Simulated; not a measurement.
# ThSe, r2SCAN with spin-orbit coupling: a self-consistent calculation at fixed positions

Program: an electronic-structure code (development build), plane waves with its own PAW datasets. The cell is a known structure type with other elements put in, then strained and with its atoms displaced. It was generated, and needn't be a real material.

## Input

Lengths are in Å, energies in eV and positions fractional. Keys for the starting density, mixing and convergence are left out.

```yaml
crystal:
  lattice:
    - [3.876293, 0.11353, -0.042095]
    - [0.11353, 3.67862, -0.029338]
    - [-0.042095, -0.029338, 3.591573]
  atoms:
    - { symbol: Th, position: [0.009871, 0.954943, 0.972611] }
    - { symbol: Se, position: [0.498324, 0.473856, 0.495743] }
kpoints:
  mp_grid: { grid: [5, 5, 5], shift: [0.5, 0.5, 0.0] }
magnetization:
  noncollinear: true
  spin_orbit: true
scf:
  occupations: { method: fermi_dirac }
hamiltonian:
  pseudopotentials: { kind: paw_fr }
  xc: r2scan
basis:
  ecutwfc: 500
```

## Result

- Free energy: -18691.1708 eV per cell, -9345.5854 eV per atom (its zero depends on the PAW datasets)
- Energy extrapolated to zero smearing: -18691.1541 eV per cell
- Valence electrons: 28
- k-points at the start of the run: 63
- Spin: spinor wavefunctions, with every site's spin moment under 0.01 μB

Electrons near each atom are the smooth valence density's integral over a sphere (radii in Å: Th 1.40, Se 1.40). The spheres may overlap, only waves up to 11 Å⁻¹ are summed, and the values aren't ionic charges.

| Atom | Electrons |
|---|---|
| Th 1 | 8.55 |
| Se 2 | 15.16 |

Long-wave Fourier components of the smooth valence density, as the integral over the cell of the density times exp(-iG·r), in electrons:

| h k l | d, Å | Re | Im |
|---|---|---|---|
| 1 0 0 | 3.870 | -6.71 | -0.51 |
| 0 1 0 | 3.673 | -6.87 | -0.47 |
| 0 0 1 | 3.591 | -7.01 | 0.58 |
| 1 1 0 | 2.748 | 13.2 | 2.48 |
| 1 0 -1 | 2.661 | 12.8 | -0.82 |
| 1 0 1 | 2.604 | 12.5 | 0.66 |
| 1 -1 0 | 2.588 | 12.2 | -2.40 |
| 0 1 -1 | 2.587 | 12.3 | 1.63 |
| 0 1 1 | 2.549 | 11.7 | 2.92 |
| 1 1 -1 | 2.211 | -6.97 | -1.18 |
| 1 1 1 | 2.154 | -6.93 | -1.16 |
| 1 -1 -1 | 2.103 | -6.95 | 0.88 |
| 1 -1 1 | 2.096 | -6.87 | 0.82 |
| 2 0 0 | 1.935 | 8.50 | 0.03 |

This state isn't known to be the ground state.
